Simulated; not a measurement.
# Au2F12Ca, PBE: a self-consistent calculation at fixed positions

Program: an electronic-structure code (development build), plane waves with its own PAW datasets. The cell is disordered. It was generated, and needn't be a real material.

## Input

Lengths are in Å, energies in eV and positions fractional. Keys for the starting density, mixing and convergence are left out.

```yaml
crystal:
  lattice:
    - [6.494685, 0.10363, 0.79729]
    - [0.448051, 5.528345, 2.18025]
    - [1.204091, -0.527926, 6.443982]
  atoms:
    - { symbol: Au, position: [0.841871, 0.871532, 0.970344] }
    - { symbol: Au, position: [0.068902, 0.331068, 0.060467] }
    - { symbol: F, position: [0.565218, 0.123145, 0.226693] }
    - { symbol: F, position: [0.08833, 0.101507, 0.568668] }
    - { symbol: F, position: [0.791421, 0.115653, 0.444551] }
    - { symbol: F, position: [0.059506, 0.463536, 0.432925] }
    - { symbol: F, position: [0.394937, 0.544473, 0.301111] }
    - { symbol: F, position: [0.301804, 0.218316, 0.687602] }
    - { symbol: F, position: [0.301199, 0.735024, 0.534336] }
    - { symbol: F, position: [0.906892, 0.798256, 0.372717] }
    - { symbol: Ca, position: [0.628849, 0.466009, 0.772498] }
    - { symbol: F, position: [0.450714, 0.942498, 0.894136] }
    - { symbol: F, position: [0.497884, 0.963086, 0.562322] }
    - { symbol: F, position: [0.310679, 0.954107, 0.220923] }
    - { symbol: F, position: [0.204887, 0.723684, 0.096396] }
kpoints:
  mp_grid: { grid: [3, 3, 3], shift: [0.0, 0.5, 0.0] }
magnetization:
  spin_polarized: false
scf:
  occupations: { method: fermi_dirac, width: 0.0135 }
  lower_state_search: "off"
hamiltonian:
  pseudopotentials: { kind: paw }
  xc: pbe
basis:
  ecutwfc: 420
```

## Result

- Free energy: -37782.0533 eV per cell, -2518.8036 eV per atom (its zero depends on the PAW datasets)
- Energy extrapolated to zero smearing: -37782.0446 eV per cell
- Valence electrons: 132
- k-points at the start of the run: 14
- Spin: not polarised

Electrons near each atom are the smooth valence density's integral over a sphere (radii in Å: Au 1.40, F 0.96, Ca 1.40). The spheres may overlap, only waves up to 11 Å⁻¹ are summed, and the values aren't ionic charges.

| Atom | Electrons |
|---|---|
| Au 1 | 17.34 |
| Au 2 | 17.34 |
| F 3 | 6.44 |
| F 4 | 6.38 |
| F 5 | 6.42 |
| F 6 | 6.41 |
| F 7 | 6.40 |
| F 8 | 6.44 |
| F 9 | 6.38 |
| F 10 | 6.43 |
| Ca 11 | 8.04 |
| F 12 | 6.43 |
| F 13 | 6.37 |
| F 14 | 6.37 |
| F 15 | 6.43 |

Long-wave Fourier components of the smooth valence density, as its integral over the cell times exp(-iG·r), in electrons:

| h k l | d, Å | Re | Im |
|---|---|---|---|
| 1 0 0 | 6.236 | 8.69 | -11.7 |
| 0 0 1 | 6.037 | 5.48 | -11.1 |
| 0 1 0 | 5.683 | 18.1 | 1.87 |
| 1 0 1 | 5.093 | 3.55 | -3.06 |
| 0 1 1 | 4.849 | 3.09 | 6.07 |
| 1 1 1 | 4.433 | -1.29 | 0.15 |
| 1 1 0 | 4.306 | -12.5 | 5.08 |
| 1 -1 0 | 4.101 | -4.60 | 15.1 |
| 1 0 -1 | 3.842 | 15.4 | 14.5 |
| 0 1 -1 | 3.669 | -3.77 | 1.00 |
| 1 -1 -1 | 3.418 | -1.70 | -11.6 |
| 1 -1 1 | 3.368 | 15.5 | 16.9 |
| 2 0 1 | 3.145 | 2.08 | -6.20 |
| 1 1 2 | 3.120 | -25.9 | 7.49 |

This state isn't known to be the ground state.
